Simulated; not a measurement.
# K2MoFeO6, r2SCAN with spin-orbit coupling: a self-consistent calculation at fixed positions

Program: an electronic-structure code (development build), plane waves with its own PAW datasets. The cell is a known structure type with other elements put in, then strained and with its atoms displaced. It was generated, and needn't be a real material.

## Input

Lengths are in Å, energies in eV and positions fractional. Keys for the starting density, mixing and convergence are left out.

```yaml
crystal:
  lattice:
    - [0.00067, 5.651145, -0.044772]
    - [5.646398, 0.00067, 0.010701]
    - [2.815942, 2.857672, -3.972518]
  atoms:
    - { symbol: K, position: [0.730673, 0.253899, 0.515241] }
    - { symbol: K, position: [0.236398, 0.760301, 0.528584] }
    - { symbol: Mo, position: [0.520046, 0.50244, 0.995073] }
    - { symbol: Fe, position: [0.976852, 0.997197, 0.011977] }
    - { symbol: O, position: [0.22575, 0.228181, 0.53138] }
    - { symbol: O, position: [0.786301, 0.803429, 0.415115] }
    - { symbol: O, position: [0.265959, 0.254745, 0.972545] }
    - { symbol: O, position: [0.238709, 0.752531, 0.018321] }
    - { symbol: O, position: [0.759856, 0.744892, 0.004491] }
    - { symbol: O, position: [0.734927, 0.237279, 0.00916] }
kpoints:
  mp_grid: { grid: [4, 4, 5], shift: [0.5, 0.5, 0.0] }
magnetization:
  noncollinear: true
  spin_orbit: true
scf:
  occupations: { method: fermi_dirac, width: 0.1391 }
hamiltonian:
  pseudopotentials: { kind: paw_fr }
  xc: r2scan
basis:
  ecutwfc: 500
```

## Result

- Free energy: -15941.3129 eV per cell, -1594.1313 eV per atom (its zero depends on the PAW datasets)
- Energy extrapolated to zero smearing: -15941.1151 eV per cell
- Valence electrons: 84
- k-points at the start of the run: 40
- Spin: spinor wavefunctions, with every site's spin moment under 0.01 μB

Electrons near each atom are the smooth valence density's integral over a sphere (radii in Å: K 1.40, Mo 1.40, Fe 1.40, O 0.95). The spheres may overlap, only waves up to 11 Å⁻¹ are summed, and the values aren't ionic charges.

| Atom | Electrons |
|---|---|
| K 1 | 7.92 |
| K 2 | 7.93 |
| Mo 3 | 12.63 |
| Fe 4 | 17.35 |
| O 5 | 5.62 |
| O 6 | 5.76 |
| O 7 | 5.59 |
| O 8 | 5.58 |
| O 9 | 5.68 |
| O 10 | 5.69 |

Long-wave Fourier components of the smooth valence density, as its integral over the cell times exp(-iG·r), in electrons:

| h k l | d, Å | Re | Im |
|---|---|---|---|
| 1 0 1 | 4.633 | 6.25 | 2.09 |
| 0 1 0 | 4.604 | 6.08 | 0.08 |
| 0 1 1 | 4.587 | 5.25 | -0.59 |
| 1 0 0 | 4.564 | 4.54 | 2.94 |
| 1 1 1 | 3.995 | 19.7 | 1.76 |
| 1 -1 0 | 3.994 | 19.7 | -2.00 |
| 0 0 1 | 3.955 | 20.6 | -0.73 |
| 1 -1 1 | 2.830 | 19.6 | -1.52 |
| 2 0 1 | 2.825 | 18.3 | 2.33 |
| 0 2 1 | 2.823 | 18.4 | -3.26 |
| 1 1 2 | 2.823 | 19.0 | -5.16 |
| 1 1 0 | 2.799 | 19.1 | 4.08 |
| 1 -1 -1 | 2.791 | 18.3 | 2.26 |
| 2 -1 1 | 2.418 | 5.88 | 3.35 |

A later search on this cell and these settings reached a state 109 meV per atom lower, so the state above isn't the ground state.
